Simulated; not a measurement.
# Lu3Ag3Sn3, r2SCANh: a self-consistent calculation at fixed positions

Program: an electronic-structure code (development build), plane waves with its own PAW datasets. The cell is a known structure type with other elements put in, at an estimated volume. It was generated, and needn't be a real material.

## Input

Lengths are in Å, energies in eV and positions fractional. Keys for the starting density, mixing and convergence are left out.

```yaml
crystal:
  lattice:
    - [7.403679, 0.0, 0.0]
    - [-3.701839, 6.411775, 0.0]
    - [0.0, 0.0, 4.373961]
  atoms:
    - { symbol: Lu, position: [0.5828, 0.0, 0.0] }
    - { symbol: Lu, position: [0.4172, 0.4172, 0.0] }
    - { symbol: Lu, position: [0.0, 0.5828, 0.0] }
    - { symbol: Ag, position: [0.3333, 0.6667, 0.5] }
    - { symbol: Ag, position: [0.6667, 0.3333, 0.5] }
    - { symbol: Ag, position: [0.0, 0.0, 0.0] }
    - { symbol: Sn, position: [0.2459, 0.0, 0.5] }
    - { symbol: Sn, position: [0.7541, 0.7541, 0.5] }
    - { symbol: Sn, position: [0.0, 0.2459, 0.5] }
kpoints:
  mp_grid: { grid: [2, 2, 3], shift: [0, 0, 0] }
magnetization:
  spin_polarized: false
scf:
  occupations: { method: fermi_dirac }
hamiltonian:
  pseudopotentials: { kind: paw }
  xc: r2scanh
basis:
  ecutwfc: 500
```

## Result

The hybrid ran on the mesh above. Its free energy and density were then corrected to a 3×3×4 mesh, by adding the change that an r2SCAN run showed between the two meshes.

- Free energy: -85155.9607 eV per cell, -9461.7734 eV per atom (its zero depends on the PAW datasets)
- Valence electrons: 174
- k-points at the start of the run: 6
- Spin: not polarised

Electrons near each atom are the smooth valence density's integral over a sphere (radii in Å: Lu 1.40, Ag 1.40, Sn 1.40). The spheres may overlap, only waves up to 11 Å⁻¹ are summed, and the values aren't ionic charges.

| Atom | Electrons |
|---|---|
| Lu 1 | 22.68 |
| Lu 2 | 22.68 |
| Lu 3 | 22.68 |
| Ag 4 | 18.24 |
| Ag 5 | 18.24 |
| Ag 6 | 18.29 |
| Sn 7 | 12.33 |
| Sn 8 | 12.33 |
| Sn 9 | 12.33 |

Long-wave Fourier components of the smooth valence density, as the integral over the cell of the density times exp(-iG·r), in electrons:

| h k l | d, Å | Re | Im |
|---|---|---|---|
| 0 1 0 | 6.412 | -3.83 | 0.00 |
| 1 0 0 | 6.412 | -3.83 | 0.00 |
| 1 -1 0 | 6.412 | -3.85 | 0.00 |
| 0 0 1 | 4.374 | 13.9 | 0.00 |
| 1 1 0 | 3.702 | 10.8 | 16.6 |
| 1 -2 0 | 3.702 | 10.8 | 16.6 |
| 2 -1 0 | 3.702 | 10.8 | -16.6 |
| 0 1 1 | 3.613 | 4.65 | 0.00 |
| 0 1 -1 | 3.613 | 4.65 | 0.00 |
| 1 0 1 | 3.613 | 4.65 | 0.00 |
| 1 0 -1 | 3.613 | 4.65 | 0.00 |
| 1 -1 1 | 3.613 | 4.66 | 0.00 |
| 1 -1 -1 | 3.613 | 4.66 | 0.00 |
| 0 2 0 | 3.206 | 26.9 | 0.00 |

This state isn't known to be the ground state.
